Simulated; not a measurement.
# Au2Rb2I6, r2SCAN: a self-consistent calculation at fixed positions

Program: an electronic-structure code (development build), plane waves with its own PAW datasets. The cell matches entry 2206809 of the Crystallography Open Database, at 1.002 times its volume per atom.

## Input

Lengths are in Å, energies in eV and positions fractional. Keys for the starting density, mixing and convergence are left out.

```yaml
crystal:
  lattice:
    - [3.374142, 3.968896, 5.906219]
    - [3.374142, -3.968896, 5.906219]
    - [8.731371, 0.0, 0.0]
  atoms:
    - { symbol: Au, position: [0.0, 0.0, 0.0] }
    - { symbol: Au, position: [0.5, 0.5, 0.5] }
    - { symbol: Rb, position: [0.7328, 0.7328, 0.7643] }
    - { symbol: Rb, position: [0.2672, 0.2672, 0.2357] }
    - { symbol: I, position: [0.27012, 0.80132, 0.18228] }
    - { symbol: I, position: [0.19868, 0.72988, 0.81772] }
    - { symbol: I, position: [0.72988, 0.19868, 0.81772] }
    - { symbol: I, position: [0.80132, 0.27012, 0.18228] }
    - { symbol: I, position: [0.71716, 0.71716, 0.35074] }
    - { symbol: I, position: [0.28284, 0.28284, 0.64926] }
kpoints:
  mp_grid: { grid: [3, 3, 3], shift: [0.5, 0.5, 0.5] }
magnetization:
  spin_polarized: false
scf:
  occupations: { method: fermi_dirac }
  lower_state_search: "off"
hamiltonian:
  pseudopotentials: { kind: paw }
  xc: r2scan
basis:
  ecutwfc: 500
```

## Result

- Free energy: -78058.9669 eV per cell, -7805.8967 eV per atom (its zero depends on the PAW datasets)
- Energy extrapolated to zero smearing: -78058.9655 eV per cell
- Valence electrons: 158
- k-points at the start of the run: 10
- Spin: not polarised

Electrons near each atom are the smooth valence density's integral over a sphere (radii in Å: Au 1.40, Rb 1.40, I 1.40). The spheres may overlap, only waves up to 11 Å⁻¹ are summed, and the values aren't ionic charges.

| Atom | Electrons |
|---|---|
| Au 1 | 17.89 |
| Au 2 | 17.85 |
| Rb 3 | 7.44 |
| Rb 4 | 7.44 |
| I 5 | 15.10 |
| I 6 | 15.10 |
| I 7 | 15.10 |
| I 8 | 15.10 |
| I 9 | 15.14 |
| I 10 | 15.14 |

Long-wave Fourier components of the smooth valence density, as the integral over the cell of the density times exp(-iG·r), in electrons:

| h k l | d, Å | Re | Im |
|---|---|---|---|
| 0 0 1 | 7.581 | 8.55 | 0.00 |
| 1 0 0 | 6.588 | -2.08 | 0.00 |
| 0 1 0 | 6.588 | -2.08 | 0.00 |
| 1 1 1 | 6.467 | 6.93 | 0.00 |
| 1 1 0 | 5.906 | 45.3 | 0.00 |
| 1 0 1 | 5.836 | 46.7 | 0.00 |
| 0 1 1 | 5.836 | 46.7 | 0.00 |
| 1 0 -1 | 4.406 | 27.1 | 0.00 |
| 0 1 -1 | 4.406 | 27.1 | 0.00 |
| 1 1 2 | 4.305 | 10.6 | 0.00 |
| 1 -1 0 | 3.969 | 15.5 | 0.00 |
| 2 1 1 | 3.936 | 12.8 | 0.00 |
| 1 2 1 | 3.936 | 12.8 | 0.00 |
| 1 1 -1 | 3.829 | 54.7 | 0.00 |

This state isn't known to be the ground state.
